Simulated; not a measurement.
# In8Yb2Ni2, revPBE: a self-consistent calculation at fixed positions

Program: an electronic-structure code (development build), plane waves with its own PAW datasets. The cell is a slab in vacuum. It was generated, and needn't be a real material.

## Input

Lengths are in Å, energies in eV and positions fractional. Keys for the starting density, mixing and convergence are left out.

```yaml
crystal:
  lattice:
    - [7.40581, 0.0, 0.0]
    - [0.008887, 4.462625, 0.0]
    - [0.0, 0.0, 24.4007699]
  atoms:
    - { symbol: In, position: [0.057923, 0.576072, 0.39665124] }
    - { symbol: In, position: [0.440739, 0.593589, 0.40715866] }
    - { symbol: In, position: [0.71661, 0.13877, 0.46055645] }
    - { symbol: In, position: [0.278067, 0.085471, 0.34834966] }
    - { symbol: Yb, position: [0.657857, 0.622007, 0.65165034] }
    - { symbol: Yb, position: [0.236976, 0.046242, 0.50084248] }
    - { symbol: In, position: [0.925528, 0.626137, 0.52981499] }
    - { symbol: In, position: [0.457075, 0.112579, 0.61913429] }
    - { symbol: In, position: [0.069772, 0.065438, 0.60928332] }
    - { symbol: In, position: [0.583174, 0.600084, 0.52902708] }
    - { symbol: Ni, position: [0.785023, 0.124157, 0.55096212] }
    - { symbol: Ni, position: [0.244195, 0.595023, 0.6023029] }
kpoints:
  mp_grid: { grid: [3, 4, 1], shift: [0.5, 0.0, 0.0] }
magnetization:
  spin_polarized: false
scf:
  occupations: { method: fermi_dirac, width: 0.0122 }
  lower_state_search: "off"
hamiltonian:
  pseudopotentials: { kind: paw }
  xc: revpbe
efield:
  axis: 3
  dipole_correction: true
basis:
  ecutwfc: 420
```

## Result

- Free energy: -84121.4127 eV per cell, -7010.1177 eV per atom (its zero depends on the PAW datasets)
- Energy extrapolated to zero smearing: -84121.4102 eV per cell
- Valence electrons: 188
- k-points at the start of the run: 7
- Spin: not polarised

Electrons near each atom are the smooth valence density's integral over a sphere (radii in Å: In 1.40, Yb 1.40, Ni 1.38). The spheres may overlap, only waves up to 11 Å⁻¹ are summed, and the values aren't ionic charges.

| Atom | Electrons |
|---|---|
| In 1 | 11.39 |
| In 2 | 11.47 |
| In 3 | 11.57 |
| In 4 | 11.41 |
| Yb 5 | 22.08 |
| Yb 6 | 22.02 |
| In 7 | 11.73 |
| In 8 | 11.64 |
| In 9 | 11.64 |
| In 10 | 11.69 |
| Ni 11 | 17.94 |
| Ni 12 | 17.47 |

Long-wave Fourier components of the smooth valence density, as its integral over the cell times exp(-iG·r), in electrons:

| h k l | d, Å | Re | Im |
|---|---|---|---|
| 0 0 1 | 24.401 | -155 | 29.0 |
| 0 0 2 | 12.200 | 76.6 | -42.3 |
| 0 0 3 | 8.134 | -2.74 | 35.3 |
| 1 0 0 | 7.406 | -10.8 | -9.51 |
| 1 0 1 | 7.087 | -13.0 | -0.71 |
| 1 0 -1 | 7.087 | 22.7 | 14.3 |
| 1 0 2 | 6.331 | 26.9 | 7.15 |
| 1 0 -2 | 6.331 | -12.0 | -5.95 |
| 0 0 4 | 6.100 | -29.6 | -17.0 |
| 1 0 3 | 5.476 | -19.8 | -6.43 |
| 1 0 -3 | 5.476 | -10.1 | -13.6 |
| 0 0 5 | 4.880 | 17.7 | 2.10 |
| 1 0 4 | 4.708 | 0.96 | 1.68 |
| 1 0 -4 | 4.708 | 20.7 | 32.8 |

This state isn't known to be the ground state.
